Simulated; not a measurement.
# CuCl2Ca2O2, PBE +U: a self-consistent calculation at fixed positions

Program: an electronic-structure code (development build), plane waves with its own PAW datasets. The cell is strained, with displaced atoms. It was generated, and needn't be a real material.

## Input

Lengths are in Å, energies in eV and positions fractional. Keys for the starting density, mixing and convergence are left out.

```yaml
crystal:
  lattice:
    - [0.007183, 3.954876, -0.033388]
    - [3.959194, 0.007183, 0.020387]
    - [1.943573, 2.045906, -7.660718]
  atoms:
    - { symbol: Cu, position: [0.424964, 0.568036, 0.978023], spin: 1.0 }
    - { symbol: Cl, position: [0.307001, 0.356619, 0.382713] }
    - { symbol: Cl, position: [0.697959, 0.722693, 0.615443] }
    - { symbol: Ca, position: [0.105199, 0.068717, 0.799162] }
    - { symbol: Ca, position: [0.908304, 0.909651, 0.248257] }
    - { symbol: O, position: [0.481075, 0.991441, 0.032488] }
    - { symbol: O, position: [0.964194, 0.555395, 0.980223] }
kpoints:
  mp_grid: { grid: [5, 5, 3], shift: [0.5, 0.5, 0.0] }
magnetization:
  spin_polarized: true
scf:
  occupations: { method: methfessel_paxton, width: 0.1662 }
hamiltonian:
  pseudopotentials: { kind: paw }
  xc: pbe
  hubbard:
    projectors: all-electron-ortho-atomic
    sites: [{ species: Cu, l: d, u_eff: 1.57 }]
basis:
  ecutwfc: 420
```

## Result

- Free energy: -13560.4671 eV per cell, -1937.2096 eV per atom (its zero depends on the PAW datasets)
- Energy extrapolated to zero smearing: -13560.4676 eV per cell
- Valence electrons: 65
- k-points at the start of the run: 38
- Spin: collinear
- Total spin moment of the cell: about 0.2 μB

Electrons near each atom are the smooth valence density's integral over a sphere (radii in Å: Cu 1.40, Cl 1.28, Ca 1.40, O 0.95). The spheres may overlap, only waves up to 11 Å⁻¹ are summed, and the values aren't ionic charges. The spin moments are the program's own, from other spheres that don't overlap.

| Atom | Electrons | Spin moment, μB |
|---|---|---|
| Cu 1 | 19.14 | 0.11 |
| Cl 2 | 6.25 | 0.00 |
| Cl 3 | 6.25 | 0.00 |
| Ca 4 | 8.51 | 0.00 |
| Ca 5 | 8.37 | 0.00 |
| O 6 | 5.59 | 0.04 |
| O 7 | 5.66 | 0.03 |

Eigenvalues of the Hubbard occupation matrices (spin up; spin down):

- Cu 1 3d: 0.83 0.97 0.99 1.00 1.00; 0.74 0.97 0.99 1.00 1.00

Long-wave Fourier components of the smooth valence density, as its integral over the cell times exp(-iG·r), in electrons:

| h k l | d, Å | Re | Im |
|---|---|---|---|
| 0 0 1 | 7.653 | 22.7 | 1.56 |
| 1 0 1 | 3.845 | -7.61 | -8.62 |
| 0 1 0 | 3.842 | -6.11 | 10.4 |
| 0 0 2 | 3.826 | 13.9 | 7.29 |
| 0 1 1 | 3.823 | -9.75 | 4.94 |
| 1 0 0 | 3.813 | -6.46 | -7.13 |
| 1 0 2 | 3.151 | -10.7 | -4.26 |
| 0 1 -1 | 3.144 | -9.13 | 8.65 |
| 0 1 2 | 3.112 | -16.2 | 1.31 |
| 1 0 -1 | 3.100 | -12.1 | -6.55 |
| 1 1 1 | 2.803 | 21.5 | -0.20 |
| 1 -1 0 | 2.793 | 17.4 | 8.68 |
| 1 -1 1 | 2.640 | -1.49 | 7.99 |
| 1 1 2 | 2.636 | -0.64 | 6.21 |

This state isn't known to be the ground state.
